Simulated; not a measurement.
# Se4CdSi2, r2SCAN with spin-orbit coupling: a self-consistent calculation at fixed positions

Program: an electronic-structure code (development build), plane waves with its own PAW datasets. The cell is a known structure type with other elements put in, then strained and with its atoms displaced. It was generated, and needn't be a real material.

## Input

Lengths are in Å, energies in eV and positions fractional. Keys for the starting density, mixing and convergence are left out.

```yaml
crystal:
  lattice:
    - [0.032431, 5.625756, -0.016971]
    - [5.715833, 0.032431, -0.061677]
    - [2.936773, 2.846329, -5.863086]
  atoms:
    - { symbol: Se, position: [0.444147, 0.437747, 0.733621] }
    - { symbol: Se, position: [0.56014, 0.19007, 0.235308] }
    - { symbol: Se, position: [0.904709, 0.929372, 0.74268] }
    - { symbol: Se, position: [0.12655, 0.626773, 0.250696] }
    - { symbol: Cd, position: [0.012263, 0.988287, 0.992982] }
    - { symbol: Si, position: [0.793791, 0.204686, 0.484243] }
    - { symbol: Si, position: [0.492324, 0.561907, 0.940029] }
kpoints:
  mp_grid: { grid: [4, 4, 3], shift: [0.0, 0.5, 0.0] }
magnetization:
  noncollinear: true
  spin_orbit: true
scf:
  occupations: { method: fermi_dirac, width: 0.0328 }
hamiltonian:
  pseudopotentials: { kind: paw_fr }
  xc: r2scan
basis:
  ecutwfc: 500
```

## Result

- Free energy: -31436.0061 eV per cell, -4490.8580 eV per atom (its zero depends on the PAW datasets)
- Energy extrapolated to zero smearing: -31436.0025 eV per cell
- Valence electrons: 92
- k-points at the start of the run: 24
- Spin: spinor wavefunctions, with every site's spin moment under 0.01 μB

Electrons near each atom are the smooth valence density's integral over a sphere (radii in Å: Se 1.40, Cd 1.40, Si 1.40). The spheres may overlap, only waves up to 11 Å⁻¹ are summed, and the values aren't ionic charges.

| Atom | Electrons |
|---|---|
| Se 1 | 15.28 |
| Se 2 | 14.97 |
| Se 3 | 15.39 |
| Se 4 | 15.10 |
| Cd 5 | 18.91 |
| Si 6 | 3.21 |
| Si 7 | 3.68 |

Long-wave Fourier components of the smooth valence density, as its integral over the cell times exp(-iG·r), in electrons:

| h k l | d, Å | Re | Im |
|---|---|---|---|
| 0 0 1 | 5.823 | 16.6 | 1.43 |
| 0 1 1 | 5.174 | 11.2 | 7.61 |
| 0 1 0 | 5.087 | 10.5 | -2.49 |
| 1 0 1 | 5.077 | 6.19 | -1.58 |
| 1 0 0 | 5.054 | 10.3 | -0.82 |
| 1 1 1 | 4.032 | 20.2 | 15.8 |
| 1 -1 0 | 3.986 | 19.2 | -8.52 |
| 1 1 2 | 3.345 | 6.74 | -41.0 |
| 1 -1 -1 | 3.306 | 23.6 | -46.6 |
| 1 1 0 | 3.285 | 31.3 | 40.5 |
| 1 -1 1 | 3.273 | 3.90 | 40.1 |
| 0 1 2 | 3.244 | 14.9 | 2.76 |
| 1 0 2 | 3.204 | 17.5 | 5.07 |
| 1 0 -1 | 3.186 | 18.5 | -3.16 |

This state isn't known to be the ground state.
